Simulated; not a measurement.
# KCu2Se2, a composed functional +U: a self-consistent calculation at fixed positions

Program: an electronic-structure code (development build), plane waves with its own PAW datasets. The cell is a slab in vacuum. It was generated, and needn't be a real material.

## Input

Lengths are in Å, energies in eV and positions fractional. Keys for the starting density, mixing and convergence are left out.

```yaml
crystal:
  lattice:
    - [5.768735, 0.0, 0.0]
    - [2.887138, 6.946177, 0.0]
    - [0.0, 0.0, 18.52922603]
  atoms:
    - { symbol: K, position: [0.848543, 0.048253, 0.53495576] }
    - { symbol: Cu, position: [0.898886, 0.497597, 0.4700663], spin: 1.0 }
    - { symbol: Cu, position: [0.382653, 0.480763, 0.45873476], spin: 1.0 }
    - { symbol: Se, position: [0.565434, 0.71675, 0.54126524] }
    - { symbol: Se, position: [0.295063, 0.310497, 0.53234879] }
kpoints:
  mp_grid: { grid: [4, 3, 1], shift: [0.5, 0.5, 0.0] }
magnetization:
  spin_polarized: true
scf:
  occupations: { method: fermi_dirac }
hamiltonian:
  pseudopotentials: { kind: paw }
  xc: { exchange: r2scan, correlation: pbesol }
  hubbard:
    projectors: all-electron-ortho-atomic
    sites: [{ species: Cu, l: d, u_eff: 3.85 }]
efield:
  axis: 3
  dipole_correction: true
basis:
  ecutwfc: 500
```

## Result

- Free energy: -25783.9916 eV per cell, -5156.7983 eV per atom (its zero depends on the PAW datasets)
- Energy extrapolated to zero smearing: -25783.9477 eV per cell
- Valence electrons: 79
- k-points at the start of the run: 6
- Spin: collinear
- Total spin moment of the cell: about 0.9 μB

Electrons near each atom are the smooth valence density's integral over a sphere (radii in Å: K 1.40, Cu 1.40, Se 1.40). The spheres may overlap, only waves up to 11 Å⁻¹ are summed, and the values aren't ionic charges. The spin moments are the program's own, from other spheres that don't overlap.

| Atom | Electrons | Spin moment, μB |
|---|---|---|
| K 1 | 7.82 | 0.00 |
| Cu 2 | 18.30 | 0.06 |
| Cu 3 | 18.54 | 0.07 |
| Se 4 | 14.83 | 0.26 |
| Se 5 | 15.22 | 0.11 |

Long-wave Fourier components of the smooth valence density, as its integral over the cell times exp(-iG·r), in electrons:

| h k l | d, Å | Re | Im |
|---|---|---|---|
| 0 0 1 | 18.529 | -76.1 | 0.87 |
| 0 0 2 | 9.265 | 68.0 | -1.38 |
| 0 1 0 | 6.946 | -37.0 | -3.95 |
| 0 1 1 | 6.504 | 34.7 | 11.4 |
| 0 1 -1 | 6.504 | 36.9 | -3.42 |
| 0 0 3 | 6.176 | -55.8 | 1.30 |
| 0 1 2 | 5.558 | -30.4 | -18.2 |
| 0 1 -2 | 5.558 | -34.3 | 10.1 |
| 1 1 0 | 5.328 | -10.9 | 1.69 |
| 1 0 0 | 5.327 | -11.7 | -3.57 |
| 1 1 1 | 5.121 | 13.0 | -3.62 |
| 1 1 -1 | 5.121 | 8.55 | 0.40 |
| 1 0 1 | 5.120 | 10.0 | 0.89 |
| 1 0 -1 | 5.120 | 12.0 | 5.89 |

This state isn't known to be the ground state.
